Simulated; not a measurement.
# O6Ba2Sb, a composed functional: a self-consistent calculation at fixed positions

Program: an electronic-structure code (development build), plane waves with its own PAW datasets. The cell is a crystal's, with a point defect. It was generated, and needn't be a real material.

## Input

Lengths are in Å, energies in eV and positions fractional. Keys for the starting density, mixing and convergence are left out.

```yaml
crystal:
  lattice:
    - [6.074657, 0.012984, 0.018713]
    - [3.032236, 5.252781, 0.000225]
    - [3.040026, 1.740381, 4.973086]
  atoms:
    - { symbol: O, position: [0.221399, 0.306587, 0.732459] }
    - { symbol: O, position: [0.722801, 0.218498, 0.324231] }
    - { symbol: O, position: [0.305559, 0.716073, 0.224917] }
    - { symbol: O, position: [0.750134, 0.700826, 0.276236] }
    - { symbol: O, position: [0.265822, 0.755163, 0.712463] }
    - { symbol: O, position: [0.699923, 0.271492, 0.782958] }
    - { symbol: Ba, position: [0.259037, 0.241159, 0.26165] }
    - { symbol: Ba, position: [0.748644, 0.726708, 0.742645] }
    - { symbol: Sb, position: [0.499283, 0.489402, 0.503] }
kpoints:
  mp_grid: { grid: [4, 4, 4], shift: [0.5, 0.5, 0.0] }
magnetization:
  spin_polarized: false
scf:
  occupations: { method: fermi_dirac, width: 0.0144 }
  lower_state_search: "off"
hamiltonian:
  pseudopotentials: { kind: paw }
  xc: { exchange: r2scan, correlation: pbesol }
total_charge: -1
basis:
  ecutwfc: 500
```

## Result

- Free energy: -21870.4243 eV per cell, -2430.0471 eV per atom (its zero depends on the PAW datasets)
- Energy extrapolated to zero smearing: -21870.4180 eV per cell
- Valence electrons: 72
- k-points at the start of the run: 32
- Spin: not polarised

Electrons near each atom are the smooth valence density's integral over a sphere (radii in Å: O 0.95, Ba 1.40, Sb 1.40). The spheres may overlap, only waves up to 11 Å⁻¹ are summed, and the values aren't ionic charges.

| Atom | Electrons |
|---|---|
| O 1 | 5.64 |
| O 2 | 5.68 |
| O 3 | 5.61 |
| O 4 | 5.64 |
| O 5 | 5.60 |
| O 6 | 5.59 |
| Ba 7 | 7.34 |
| Ba 8 | 7.37 |
| Sb 9 | 13.89 |

Long-wave Fourier components of the smooth valence density, as its integral over the cell times exp(-iG·r), in electrons:

| h k l | d, Å | Re | Im |
|---|---|---|---|
| 0 0 1 | 4.967 | -15.7 | 0.66 |
| 1 1 1 | 4.962 | -11.8 | -0.58 |
| 0 1 0 | 4.956 | -16.4 | -0.71 |
| 1 0 0 | 4.946 | -16.1 | 0.08 |
| 1 0 1 | 4.306 | 10.2 | 0.52 |
| 1 1 0 | 4.295 | 10.4 | 0.70 |
| 0 1 1 | 4.280 | 10.1 | -0.50 |
| 0 1 -1 | 3.044 | 6.52 | 2.58 |
| 1 1 2 | 3.041 | 7.74 | 1.93 |
| 2 1 1 | 3.037 | 7.05 | 0.13 |
| 1 2 1 | 3.033 | 7.07 | 1.57 |
| 1 0 -1 | 3.031 | 6.68 | -2.11 |
| 1 -1 0 | 3.030 | 6.91 | 0.41 |
| 1 0 2 | 2.599 | -14.4 | 0.95 |

This state isn't known to be the ground state.
